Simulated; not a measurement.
# TlSTa, r2SCAN: a self-consistent calculation at fixed positions

Program: an electronic-structure code (development build), plane waves with its own PAW datasets. The system is an isolated atom, molecule or cluster in a periodic box.

## Input

Lengths are in Å, energies in eV and positions fractional. Keys for the starting density, mixing and convergence are left out.

```yaml
crystal:
  lattice:
    - [10.696341, 0.0, 0.0]
    - [0.0, 9.697669, 0.0]
    - [0.0, 0.0, 9.894774]
  atoms:
    - { symbol: Tl, position: [0.640146254, 0.396911715, 0.38900518] }
    - { symbol: S, position: [0.553902621, 0.603088285, 0.61099482] }
    - { symbol: Ta, position: [0.359853746, 0.483440785, 0.606076345] }
kpoints:
  mp_grid: { grid: [1, 1, 1], shift: [0.0, 0.0, 0.0] }
magnetization:
  spin_polarized: false
scf:
  occupations: { method: gaussian, width: 0.0754 }
  lower_state_search: "off"
hamiltonian:
  pseudopotentials: { kind: paw }
  xc: r2scan
basis:
  ecutwfc: 500
```

## Result

- Free energy: -22301.8433 eV per cell, -7433.9478 eV per atom (its zero depends on the PAW datasets)
- Energy extrapolated to zero smearing: -22301.8433 eV per cell
- Valence electrons: 32
- k-points at the start of the run: 1
- Spin: not polarised

Electrons near each atom are the smooth valence density's integral over a sphere (radii in Å: Tl 1.40, S 1.32, Ta 1.40). The spheres may overlap, only waves up to 11 Å⁻¹ are summed, and the values aren't ionic charges.

| Atom | Electrons |
|---|---|
| Tl 1 | 11.11 |
| S 2 | 5.21 |
| Ta 3 | 10.80 |

Long-wave Fourier components of the smooth valence density, as its integral over the cell times exp(-iG·r), in electrons:

| h k l | d, Å | Re | Im |
|---|---|---|---|
| 1 0 0 | 10.696 | -21.0 | 1.82 |
| 0 0 1 | 9.895 | -23.0 | 3.46 |
| 0 1 0 | 9.698 | -25.9 | -4.88 |
| 1 0 1 | 7.263 | 24.8 | -4.40 |
| 1 0 -1 | 7.263 | 5.44 | 1.99 |
| 1 1 0 | 7.184 | 20.3 | 2.28 |
| 1 -1 0 | 7.184 | 13.6 | -1.85 |
| 0 1 1 | 6.926 | 13.0 | -0.27 |
| 0 1 -1 | 6.926 | 24.4 | 7.31 |
| 1 1 1 | 5.814 | -18.9 | -3.01 |
| 1 1 -1 | 5.814 | -10.4 | -0.59 |
| 1 -1 1 | 5.814 | -22.0 | 8.69 |
| 1 -1 -1 | 5.814 | 2.29 | -6.17 |
| 2 0 0 | 5.348 | 0.09 | -2.93 |

This state isn't known to be the ground state.
